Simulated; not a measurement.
# Rh5Hf2, a composed functional: a self-consistent calculation at fixed positions

Program: an electronic-structure code (development build), plane waves with its own PAW datasets. The cell is a crystal's, with a point defect. It was generated, and needn't be a real material.

## Input

Lengths are in Å, energies in eV and positions fractional. Keys for the starting density, mixing and convergence are left out.

```yaml
crystal:
  lattice:
    - [3.920608, -0.001209, -3.925733]
    - [0.000185, 3.92408, 0.001395]
    - [3.92239, 0.00158, 3.927516]
  atoms:
    - { symbol: Rh, position: [0.197731, 0.545323, 0.772375] }
    - { symbol: Rh, position: [0.719668, 0.508328, 0.239222] }
    - { symbol: Rh, position: [0.013432, 0.975929, 0.56396] }
    - { symbol: Rh, position: [0.503699, 0.025641, 0.986433] }
    - { symbol: Rh, position: [0.213237, 0.534766, 0.224054] }
    - { symbol: Hf, position: [0.01999, 0.015275, 0.993167] }
    - { symbol: Hf, position: [0.492347, 0.010332, 0.472426] }
kpoints:
  mp_grid: { grid: [3, 5, 3], shift: [0.0, 0.0, 0.0] }
magnetization:
  spin_polarized: false
scf:
  occupations: { method: fermi_dirac }
  lower_state_search: "off"
hamiltonian:
  pseudopotentials: { kind: paw }
  xc:
    exchange: { pbe: { weight: 1.0, kappa: 0.823, mu: 0.1521 } }
    correlation: lda
basis:
  ecutwfc: 420
```

## Result

- Free energy: -63436.0187 eV per cell, -9062.2884 eV per atom (its zero depends on the PAW datasets)
- Energy extrapolated to zero smearing: -63435.9057 eV per cell
- Valence electrons: 137
- k-points at the start of the run: 23
- Spin: not polarised

Electrons near each atom are the smooth valence density's integral over a sphere (radii in Å: Rh 1.40, Hf 1.40). The spheres may overlap, only waves up to 11 Å⁻¹ are summed, and the values aren't ionic charges.

| Atom | Electrons |
|---|---|
| Rh 1 | 16.74 |
| Rh 2 | 16.37 |
| Rh 3 | 16.60 |
| Rh 4 | 16.38 |
| Rh 5 | 16.56 |
| Hf 6 | 24.54 |
| Hf 7 | 24.03 |

Long-wave Fourier components of the smooth valence density, as its integral over the cell times exp(-iG·r), in electrons:

| h k l | d, Å | Re | Im |
|---|---|---|---|
| 0 0 1 | 5.551 | 6.96 | -10.6 |
| 1 0 0 | 5.548 | 5.17 | -18.6 |
| 1 0 -1 | 3.927 | 3.42 | -15.2 |
| 0 1 0 | 3.924 | 27.7 | 3.74 |
| 1 0 1 | 3.921 | 28.6 | 8.72 |
| 0 1 1 | 3.205 | -3.76 | 11.3 |
| 1 -1 0 | 3.204 | -8.75 | 1.56 |
| 0 1 -1 | 3.203 | -2.18 | -17.4 |
| 1 1 0 | 3.203 | 0.75 | 10.4 |
| 1 -1 -1 | 2.777 | 20.5 | 1.33 |
| 0 0 2 | 2.775 | 19.6 | -0.22 |
| 1 1 -1 | 2.775 | 23.3 | -5.25 |
| 2 0 0 | 2.774 | 26.0 | -19.1 |
| 1 1 1 | 2.774 | 3.22 | 4.70 |

This state isn't known to be the ground state.
